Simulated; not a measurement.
# H2, HSE06: a self-consistent calculation at fixed positions

Program: an electronic-structure code (development build), plane waves with its own PAW datasets. The cell is a crystal's, with a point defect. It was generated, and needn't be a real material.

## Input

Lengths are in Å, energies in eV and positions fractional. Keys for the starting density, mixing and convergence are left out.

```yaml
crystal:
  lattice:
    - [-0.005426, 2.761986, 2.690338]
    - [2.80091, -0.006212, 2.691123]
    - [2.777588, 2.73945, 0.01711]
  atoms:
    - { symbol: H, position: [0.273829, 0.217255, 0.262353] }
    - { symbol: H, position: [0.629321, 0.802707, 0.84295] }
kpoints:
  mp_grid: { grid: [3, 3, 4], shift: [0, 0, 0] }
magnetization:
  spin_polarized: false
scf:
  occupations: { method: fermi_dirac, width: 0.0265 }
hamiltonian:
  pseudopotentials: { kind: paw }
  xc: hse06
basis:
  ecutwfc: 420
```

## Result

The hybrid ran on the mesh above. Its free energy and density were then corrected to a 6×6×6 mesh, by adding the change that a PBE run showed between the two meshes.

- Free energy: -26.4133 eV per cell, -13.2066 eV per atom (its zero depends on the PAW datasets)
- Valence electrons: 2
- k-points at the start of the run: 19
- Spin: not polarised

Electrons near each atom are the smooth valence density's integral over a sphere (radii in Å: H 0.66). The spheres may overlap, only waves up to 11 Å⁻¹ are summed, and the values aren't ionic charges.

| Atom | Electrons |
|---|---|
| H 1 | 0.37 |
| H 2 | 0.37 |

Long-wave Fourier components of the smooth valence density, as its integral over the cell times exp(-iG·r), in electrons:

| h k l | d, Å | Re | Im |
|---|---|---|---|
| 0 1 0 | 3.177 | 0.34 | -0.02 |
| 1 0 0 | 3.176 | -0.52 | -0.16 |
| 1 1 1 | 3.168 | -0.11 | 0.01 |
| 0 0 1 | 3.142 | 0.31 | -0.11 |
| 0 1 1 | 2.792 | -0.67 | 0.28 |
| 1 0 1 | 2.754 | -0.88 | 0.02 |
| 1 1 0 | 2.682 | -0.82 | -0.20 |
| 1 -1 0 | 1.971 | 0.34 | 0.13 |
| 1 1 2 | 1.950 | 0.42 | -0.19 |
| 1 2 1 | 1.940 | 0.45 | -0.07 |
| 1 0 -1 | 1.928 | 0.28 | 0.21 |
| 2 1 1 | 1.927 | 0.46 | 0.10 |
| 0 1 -1 | 1.915 | 0.48 | 0.13 |
| 0 2 1 | 1.682 | -0.25 | 0.12 |

This state isn't known to be the ground state.
